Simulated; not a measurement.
# Ho4O4Cl3, a composed functional: a self-consistent calculation at fixed positions

Program: an electronic-structure code (development build), plane waves with its own PAW datasets. The cell is a crystal's, with a point defect. It was generated, and needn't be a real material.

## Input

Lengths are in Å, energies in eV and positions fractional. Keys for the starting density, mixing and convergence are left out.

```yaml
crystal:
  lattice:
    - [3.968225, 0.011056, -6.602436]
    - [0.019624, 3.795755, 0.005052]
    - [3.774302, 0.028192, 6.488085]
  atoms:
    - { symbol: Ho, position: [0.406492, 0.495461, 0.5805] }
    - { symbol: Ho, position: [0.912797, 0.491889, 0.08924] }
    - { symbol: Ho, position: [0.32691, 0.019681, 0.1651] }
    - { symbol: Ho, position: [0.847444, 0.987086, 0.671719] }
    - { symbol: O, position: [0.00725, 0.984157, 0.001253] }
    - { symbol: O, position: [0.509596, 0.98339, 0.496006] }
    - { symbol: O, position: [0.273027, 0.49107, 0.262154] }
    - { symbol: O, position: [0.730697, 0.494935, 0.741911] }
    - { symbol: Cl, position: [0.185978, 0.501406, 0.809533] }
    - { symbol: Cl, position: [0.678383, 0.488357, 0.298167] }
    - { symbol: Cl, position: [0.062921, 0.996663, 0.434681] }
kpoints:
  mp_grid: { grid: [3, 5, 3], shift: [0.0, 0.0, 0.0] }
magnetization:
  spin_polarized: false
scf:
  occupations: { method: gaussian, width: 0.1599 }
  lower_state_search: "off"
hamiltonian:
  pseudopotentials: { kind: paw }
  xc: { exchange: pbe, correlation: none }
basis:
  ecutwfc: 420
```

## Result

- Free energy: -50283.4364 eV per cell, -4571.2215 eV per atom (its zero depends on the PAW datasets)
- Energy extrapolated to zero smearing: -50282.9745 eV per cell
- Valence electrons: 129
- k-points at the start of the run: 23
- Spin: not polarised

Electrons near each atom are the smooth valence density's integral over a sphere (radii in Å: Ho 1.40, O 0.95, Cl 1.28). The spheres may overlap, only waves up to 11 Å⁻¹ are summed, and the values aren't ionic charges.

| Atom | Electrons |
|---|---|
| Ho 1 | 19.16 |
| Ho 2 | 19.01 |
| Ho 3 | 19.24 |
| Ho 4 | 19.05 |
| O 5 | 5.79 |
| O 6 | 5.74 |
| O 7 | 5.81 |
| O 8 | 5.74 |
| Cl 9 | 6.29 |
| Cl 10 | 6.27 |
| Cl 11 | 6.31 |

Long-wave Fourier components of the smooth valence density, as its integral over the cell times exp(-iG·r), in electrons:

| h k l | d, Å | Re | Im |
|---|---|---|---|
| 1 0 0 | 6.750 | 6.40 | -4.29 |
| 0 0 1 | 6.577 | -5.88 | -3.34 |
| 1 0 -1 | 6.543 | 45.1 | -4.06 |
| 1 0 1 | 3.870 | 5.01 | 2.70 |
| 2 0 -1 | 3.849 | -3.48 | 1.59 |
| 0 1 0 | 3.796 | -4.88 | -1.50 |
| 1 0 -2 | 3.753 | 0.45 | -3.80 |
| 2 0 0 | 3.375 | -3.20 | 42.2 |
| 1 1 0 | 3.319 | 4.42 | -0.38 |
| 0 1 1 | 3.302 | -5.67 | -2.36 |
| 1 -1 0 | 3.298 | 8.71 | -3.29 |
| 0 0 2 | 3.288 | -4.53 | -41.4 |
| 1 -1 -1 | 3.287 | 3.59 | -42.5 |
| 1 1 -1 | 3.279 | 4.36 | -43.0 |

This state isn't known to be the ground state.
